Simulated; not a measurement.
# Ta2Se4, LDA with spin-orbit coupling: a self-consistent calculation at fixed positions

Program: an electronic-structure code (development build), plane waves with its own PAW datasets. The cell is strained, with displaced atoms. It was generated, and needn't be a real material.

## Input

Lengths are in Å, energies in eV and positions fractional. Keys for the starting density, mixing and convergence are left out.

```yaml
crystal:
  lattice:
    - [3.464592, -0.017913, 0.029133]
    - [-1.747809, 2.972467, -0.027065]
    - [0.107952, -0.053479, 12.584322]
  atoms:
    - { symbol: Ta, position: [0.99527, 0.005607, 0.252899] }
    - { symbol: Ta, position: [0.976078, 0.95213, 0.754087] }
    - { symbol: Se, position: [0.339153, 0.647035, 0.11534] }
    - { symbol: Se, position: [0.690689, 0.315111, 0.624962] }
    - { symbol: Se, position: [0.381897, 0.702319, 0.375728] }
    - { symbol: Se, position: [0.647768, 0.352291, 0.887245] }
kpoints:
  mp_grid: { grid: [6, 6, 2], shift: [0.0, 0.0, 0.0] }
magnetization:
  noncollinear: true
  spin_orbit: true
scf:
  occupations: { method: fermi_dirac, width: 0.0506 }
hamiltonian:
  pseudopotentials: { kind: paw_fr }
  xc: lda
basis:
  ecutwfc: 420
```

## Result

- Free energy: -40946.8604 eV per cell, -6824.4767 eV per atom (its zero depends on the PAW datasets)
- Energy extrapolated to zero smearing: -40946.8418 eV per cell
- Valence electrons: 90
- k-points at the start of the run: 40
- Spin: spinor wavefunctions, with every site's spin moment under 0.01 μB

Electrons near each atom are the smooth valence density's integral over a sphere (radii in Å: Ta 1.40, Se 1.40). The spheres may overlap, only waves up to 11 Å⁻¹ are summed, and the values aren't ionic charges.

| Atom | Electrons |
|---|---|
| Ta 1 | 11.38 |
| Ta 2 | 11.34 |
| Se 3 | 15.10 |
| Se 4 | 15.20 |
| Se 5 | 15.28 |
| Se 6 | 15.15 |

Long-wave Fourier components of the smooth valence density, as its integral over the cell times exp(-iG·r), in electrons:

| h k l | d, Å | Re | Im |
|---|---|---|---|
| 0 0 1 | 12.583 | 1.51 | -0.15 |
| 0 0 2 | 6.291 | -17.6 | 0.87 |
| 0 0 3 | 4.194 | 3.78 | 0.24 |
| 0 0 4 | 3.146 | -30.3 | -0.32 |
| 1 -1 0 | 3.004 | -6.33 | 1.34 |
| 1 0 0 | 2.977 | -11.3 | 3.45 |
| 0 1 0 | 2.963 | -7.87 | 2.08 |
| 1 -1 1 | 2.935 | 30.5 | -3.55 |
| 1 -1 -1 | 2.910 | -23.3 | -0.24 |
| 1 0 1 | 2.904 | -25.1 | 0.14 |
| 1 0 -1 | 2.891 | 23.6 | -4.48 |
| 0 1 -1 | 2.890 | -27.5 | 0.59 |
| 0 1 1 | 2.879 | 18.7 | -1.35 |
| 1 -1 2 | 2.731 | -9.66 | 4.37 |

This state isn't known to be the ground state.
